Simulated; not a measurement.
# Rh4As4, r2SCAN: a self-consistent calculation at fixed positions

Program: an electronic-structure code (development build), plane waves with its own PAW datasets. The cell is strained, with displaced atoms. It was generated, and needn't be a real material.

## Input

Lengths are in Å, energies in eV and positions fractional. Keys for the starting density, mixing and convergence are left out.

```yaml
crystal:
  lattice:
    - [5.536703, -0.022106, -0.093376]
    - [-0.014082, 3.569386, -0.015789]
    - [-0.09969, -0.026462, 5.791059]
  atoms:
    - { symbol: Rh, position: [0.076412, 0.272458, 0.235804] }
    - { symbol: Rh, position: [0.440273, 0.730308, 0.714476] }
    - { symbol: Rh, position: [0.558812, 0.273414, 0.283513] }
    - { symbol: Rh, position: [0.948766, 0.739177, 0.797635] }
    - { symbol: As, position: [0.163785, 0.237271, 0.570771] }
    - { symbol: As, position: [0.29274, 0.796675, 0.058126] }
    - { symbol: As, position: [0.713706, 0.252901, 0.923175] }
    - { symbol: As, position: [0.804591, 0.789371, 0.393792] }
kpoints:
  mp_grid: { grid: [3, 5, 3], shift: [0.5, 0.0, 0.5] }
magnetization:
  spin_polarized: false
scf:
  occupations: { method: fermi_dirac }
  lower_state_search: "off"
hamiltonian:
  pseudopotentials: { kind: paw }
  xc: r2scan
basis:
  ecutwfc: 500
```

## Result

- Free energy: -45119.5006 eV per cell, -5639.9376 eV per atom (its zero depends on the PAW datasets)
- Energy extrapolated to zero smearing: -45119.4264 eV per cell
- Valence electrons: 128
- k-points at the start of the run: 23
- Spin: not polarised

Electrons near each atom are the smooth valence density's integral over a sphere (radii in Å: Rh 1.40, As 1.40). The spheres may overlap, only waves up to 11 Å⁻¹ are summed, and the values aren't ionic charges.

| Atom | Electrons |
|---|---|
| Rh 1 | 17.21 |
| Rh 2 | 16.70 |
| Rh 3 | 16.80 |
| Rh 4 | 16.85 |
| As 5 | 15.19 |
| As 6 | 14.84 |
| As 7 | 14.71 |
| As 8 | 14.69 |

Long-wave Fourier components of the smooth valence density, as the integral over the cell of the density times exp(-iG·r), in electrons:

| h k l | d, Å | Re | Im |
|---|---|---|---|
| 0 0 1 | 5.788 | 1.05 | -1.71 |
| 1 0 0 | 5.534 | 4.28 | -0.99 |
| 1 0 -1 | 4.070 | -5.16 | 0.33 |
| 1 0 1 | 3.934 | -2.85 | 1.10 |
| 0 1 0 | 3.569 | 0.79 | -0.64 |
| 0 1 -1 | 3.051 | 23.7 | 4.92 |
| 0 1 1 | 3.026 | -23.2 | 2.34 |
| 1 -1 0 | 3.011 | 0.42 | 0.47 |
| 1 1 0 | 2.988 | 1.94 | -2.38 |
| 0 0 2 | 2.894 | -16.5 | 7.32 |
| 2 0 0 | 2.767 | -0.10 | -3.85 |
| 1 1 -1 | 2.684 | 21.7 | -4.88 |
| 1 -1 -1 | 2.683 | -27.7 | -3.18 |
| 1 -1 1 | 2.659 | -30.9 | -11.4 |

This state isn't known to be the ground state.
